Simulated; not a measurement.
# BI4, a composed functional: a self-consistent calculation at fixed positions

Program: an electronic-structure code (development build), plane waves with its own PAW datasets. The system is an isolated atom, molecule or cluster in a periodic box.

## Input

Lengths are in Å, energies in eV and positions fractional. Keys for the starting density, mixing and convergence are left out.

```yaml
crystal:
  lattice:
    - [13.320988, 0.0, 0.0]
    - [0.0, 13.151244, 0.0]
    - [0.0, 0.0, 12.309714]
  atoms:
    - { symbol: B, position: [0.502823493, 0.49457391, 0.50580653] }
    - { symbol: I, position: [0.487549833, 0.637511621, 0.612730815] }
    - { symbol: I, position: [0.357869333, 0.545992088, 0.410624724] }
    - { symbol: I, position: [0.514135197, 0.362488379, 0.387269185] }
    - { symbol: I, position: [0.642130667, 0.446795401, 0.59457959] }
kpoints:
  mp_grid: { grid: [1, 1, 1], shift: [0.0, 0.0, 0.0] }
magnetization:
  spin_polarized: true
scf:
  occupations: { method: fermi_dirac, width: 0.0435 }
hamiltonian:
  pseudopotentials: { kind: paw }
  xc: { exchange: { b88: 0.77, rpw86: 0.23 }, correlation: vwn5 }
basis:
  ecutwfc: 420
```

## Result

- Free energy: -30572.3396 eV per cell, -6114.4679 eV per atom (its zero depends on the PAW datasets)
- Energy extrapolated to zero smearing: -30572.3349 eV per cell
- Valence electrons: 71
- k-points at the start of the run: 1
- Spin: collinear
- Total spin moment of the cell: about 0.9 μB

Electrons near each atom are the smooth valence density's integral over a sphere (radii in Å: B 1.15, I 1.40). The spheres may overlap, only waves up to 11 Å⁻¹ are summed, and the values aren't ionic charges. The spin moments are the program's own, from other spheres that don't overlap.

| Atom | Electrons | Spin moment, μB |
|---|---|---|
| B 1 | 2.56 | -0.01 |
| I 2 | 15.09 | 0.10 |
| I 3 | 15.08 | 0.12 |
| I 4 | 15.10 | 0.09 |
| I 5 | 15.11 | 0.08 |

Long-wave Fourier components of the smooth valence density, as its integral over the cell times exp(-iG·r), in electrons:

| h k l | d, Å | Re | Im |
|---|---|---|---|
| 1 0 0 | 13.321 | -56.3 | 0.21 |
| 0 1 0 | 13.151 | -55.5 | -0.79 |
| 0 0 1 | 12.310 | -55.1 | 0.55 |
| 1 1 0 | 9.359 | 52.0 | 0.53 |
| 1 -1 0 | 9.359 | 32.7 | -0.46 |
| 1 0 1 | 9.041 | 31.6 | -0.33 |
| 1 0 -1 | 9.041 | 55.1 | 0.44 |
| 0 1 1 | 8.987 | 33.2 | 0.19 |
| 0 1 -1 | 8.987 | 53.9 | 0.95 |
| 1 1 1 | 7.450 | -17.4 | -0.03 |
| 1 1 -1 | 7.450 | -63.9 | -1.18 |
| 1 -1 1 | 7.450 | -25.9 | 0.12 |
| 1 -1 -1 | 7.450 | -24.8 | 0.15 |
| 2 0 0 | 6.660 | 25.6 | -0.41 |

This state isn't known to be the ground state.
